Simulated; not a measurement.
# Ru8F24, a composed functional: a self-consistent calculation at fixed positions

Program: an electronic-structure code (development build), plane waves with its own PAW datasets. The cell is a slab in vacuum. It was generated, and needn't be a real material.

## Input

Lengths are in Å, energies in eV and positions fractional. Keys for the starting density, mixing and convergence are left out.

```yaml
crystal:
  lattice:
    - [9.004277, 0.0, 0.0]
    - [-1.277349, 4.690928, 0.0]
    - [0.0, 0.0, 25.83386418]
  atoms:
    - { symbol: Ru, position: [0.586809, 0.230563, 0.40273053] }
    - { symbol: Ru, position: [0.140138, 0.517563, 0.49278736] }
    - { symbol: Ru, position: [0.698066, 0.753596, 0.58694993] }
    - { symbol: Ru, position: [0.267163, 0.028555, 0.6709745] }
    - { symbol: Ru, position: [0.305812, 0.595589, 0.36157234] }
    - { symbol: Ru, position: [0.865477, 0.882334, 0.45173074] }
    - { symbol: Ru, position: [0.423647, 0.132606, 0.53793613] }
    - { symbol: Ru, position: [0.982717, 0.400569, 0.63033613] }
    - { symbol: F, position: [0.664917, 0.423951, 0.34590031] }
    - { symbol: F, position: [0.225281, 0.703239, 0.42740017] }
    - { symbol: F, position: [0.777463, 0.963292, 0.51427493] }
    - { symbol: F, position: [0.346085, 0.230688, 0.59867857] }
    - { symbol: F, position: [0.369026, 0.319648, 0.39512123] }
    - { symbol: F, position: [0.932126, 0.614566, 0.48178647] }
    - { symbol: F, position: [0.489319, 0.832253, 0.57947579] }
    - { symbol: F, position: [0.075408, 0.13995, 0.66237356] }
    - { symbol: F, position: [0.533649, 0.911884, 0.37397834] }
    - { symbol: F, position: [0.071951, 0.134821, 0.45315583] }
    - { symbol: F, position: [0.628576, 0.433177, 0.54825487] }
    - { symbol: F, position: [0.192025, 0.650419, 0.63331027] }
    - { symbol: F, position: [0.931249, 0.779561, 0.38612283] }
    - { symbol: F, position: [0.499368, 0.023411, 0.47386288] }
    - { symbol: F, position: [0.060045, 0.279288, 0.56093277] }
    - { symbol: F, position: [0.635712, 0.564655, 0.64835533] }
    - { symbol: F, position: [0.233254, 0.904213, 0.3290255] }
    - { symbol: F, position: [0.793414, 0.157177, 0.41350191] }
    - { symbol: F, position: [0.355966, 0.436502, 0.50537809] }
    - { symbol: F, position: [0.900406, 0.701791, 0.59000085] }
    - { symbol: F, position: [0.101439, 0.345034, 0.35144714] }
    - { symbol: F, position: [0.644514, 0.588907, 0.43939512] }
    - { symbol: F, position: [0.223014, 0.886829, 0.53231013] }
    - { symbol: F, position: [0.764444, 0.12246, 0.61619315] }
kpoints:
  mp_grid: { grid: [2, 4, 1], shift: [0.5, 0.0, 0.0] }
magnetization:
  spin_polarized: false
scf:
  occupations: { method: fermi_dirac }
  lower_state_search: "off"
hamiltonian:
  pseudopotentials: { kind: paw }
  xc: { exchange: { rpbe: 0.7, pbe: 0.3 }, correlation: pbe }
efield:
  axis: 3
  dipole_correction: true
  amplitude: -0.228
basis:
  ecutwfc: 420
```

## Result

- Free energy: -66478.0444 eV per cell, -2077.4389 eV per atom (its zero depends on the PAW datasets)
- Energy extrapolated to zero smearing: -66477.4665 eV per cell
- Valence electrons: 296
- k-points at the start of the run: 4
- Spin: not polarised

Electrons near each atom are the smooth valence density's integral over a sphere (radii in Å: Ru 1.40, F 0.96). The spheres may overlap, only waves up to 11 Å⁻¹ are summed, and the values aren't ionic charges.

| Atom | Electrons |
|---|---|
| Ru 1 | 16.38 |
| Ru 2 | 15.09 |
| Ru 3 | 16.02 |
| Ru 4 | 14.89 |
| Ru 5 | 15.40 |
| Ru 6 | 16.17 |
| Ru 7 | 15.90 |
| Ru 8 | 15.25 |
| F 9 | 6.72 |
| F 10 | 6.72 |
| F 11 | 6.75 |
| F 12 | 6.77 |
| F 13 | 6.78 |
| F 14 | 6.84 |
| F 15 | 6.73 |
| F 16 | 6.79 |
| F 17 | 6.90 |
| F 18 | 6.72 |
| F 19 | 6.80 |
| F 20 | 6.71 |
| F 21 | 6.64 |
| F 22 | 6.74 |
| F 23 | 6.66 |
| F 24 | 6.72 |
| F 25 | 6.62 |
| F 26 | 6.76 |
| F 27 | 6.73 |
| F 28 | 6.75 |
| F 29 | 6.60 |
| F 30 | 6.74 |
| F 31 | 6.76 |
| F 32 | 6.75 |

Long-wave Fourier components of the smooth valence density, as its integral over the cell times exp(-iG·r), in electrons:

| h k l | d, Å | Re | Im |
|---|---|---|---|
| 0 0 1 | 25.834 | -237 | 5.78 |
| 0 0 2 | 12.917 | 102 | -4.37 |
| 1 0 0 | 8.688 | -1.91 | -15.7 |
| 0 0 3 | 8.611 | 18.7 | -2.56 |
| 1 0 1 | 8.235 | 3.18 | 18.6 |
| 1 0 -1 | 8.235 | 2.24 | -8.70 |
| 1 0 2 | 7.209 | -2.43 | -1.19 |
| 1 0 -2 | 7.209 | -4.33 | 28.6 |
| 0 0 4 | 6.458 | -62.9 | 6.79 |
| 1 0 3 | 6.116 | -0.86 | -15.0 |
| 1 0 -3 | 6.116 | 2.11 | -15.7 |
| 1 0 4 | 5.183 | 2.97 | 13.9 |
| 1 0 -4 | 5.183 | 10.1 | -30.0 |
| 0 0 5 | 5.167 | 35.4 | -3.68 |

This state isn't known to be the ground state.
